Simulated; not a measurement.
# NaHgCl3, ωPBEh: a self-consistent calculation at fixed positions

Program: an electronic-structure code (development build), plane waves with its own PAW datasets. The cell is a known structure type with other elements put in, at an estimated volume. It was generated, and needn't be a real material.

## Input

Lengths are in Å, energies in eV and positions fractional. Keys for the starting density, mixing and convergence are left out.

```yaml
crystal:
  lattice:
    - [5.181533, 0.0, 0.0]
    - [0.0, 5.181533, 0.0]
    - [0.0, 0.0, 5.181533]
  atoms:
    - { symbol: Na, position: [0.0, 0.0, 0.0] }
    - { symbol: Hg, position: [0.5, 0.5, 0.5] }
    - { symbol: Cl, position: [0.0, 0.5, 0.5] }
    - { symbol: Cl, position: [0.5, 0.0, 0.5] }
    - { symbol: Cl, position: [0.5, 0.5, 0.0] }
kpoints:
  mp_grid: { grid: [2, 2, 2], shift: [0, 0, 0] }
magnetization:
  spin_polarized: false
scf:
  occupations: { method: cold, width: 0.0582 }
hamiltonian:
  pseudopotentials: { kind: paw }
  xc: wpbeh
basis:
  ecutwfc: 420
```

## Result

The hybrid ran on the mesh above. Its free energy and density were then corrected to a 4×4×4 mesh, by adding the change that a PBE run showed between the two meshes.

- Free energy: -18539.3416 eV per cell, -3707.8683 eV per atom (its zero depends on the PAW datasets)
- Valence electrons: 50
- k-points at the start of the run: 4
- Spin: not polarised

Electrons near each atom are the smooth valence density's integral over a sphere (radii in Å: Na 1.40, Hg 1.40, Cl 1.28). The spheres may overlap, only waves up to 11 Å⁻¹ are summed, and the values aren't ionic charges.

| Atom | Electrons |
|---|---|
| Na 1 | 8.01 |
| Hg 2 | 18.42 |
| Cl 3 | 6.26 |
| Cl 4 | 6.26 |
| Cl 5 | 6.26 |

Long-wave Fourier components of the smooth valence density, as its integral over the cell times exp(-iG·r), in electrons:

| h k l | d, Å | Re | Im |
|---|---|---|---|
| 0 0 1 | 5.181 | -14.6 | 0.00 |
| 0 1 0 | 5.181 | -14.6 | 0.00 |
| 1 0 0 | 5.181 | -14.6 | 0.00 |
| 0 1 1 | 3.664 | 16.8 | 0.00 |
| 0 1 -1 | 3.664 | 16.8 | 0.00 |
| 1 0 1 | 3.664 | 16.8 | 0.00 |
| 1 0 -1 | 3.664 | 16.8 | 0.00 |
| 1 1 0 | 3.664 | 16.8 | 0.00 |
| 1 -1 0 | 3.664 | 16.8 | 0.00 |
| 1 1 1 | 2.992 | 4.73 | 0.00 |
| 1 1 -1 | 2.992 | 4.73 | 0.00 |
| 1 -1 1 | 2.992 | 4.73 | 0.00 |
| 1 -1 -1 | 2.992 | 4.73 | 0.00 |
| 0 0 2 | 2.591 | 25.5 | 0.00 |

This state isn't known to be the ground state.
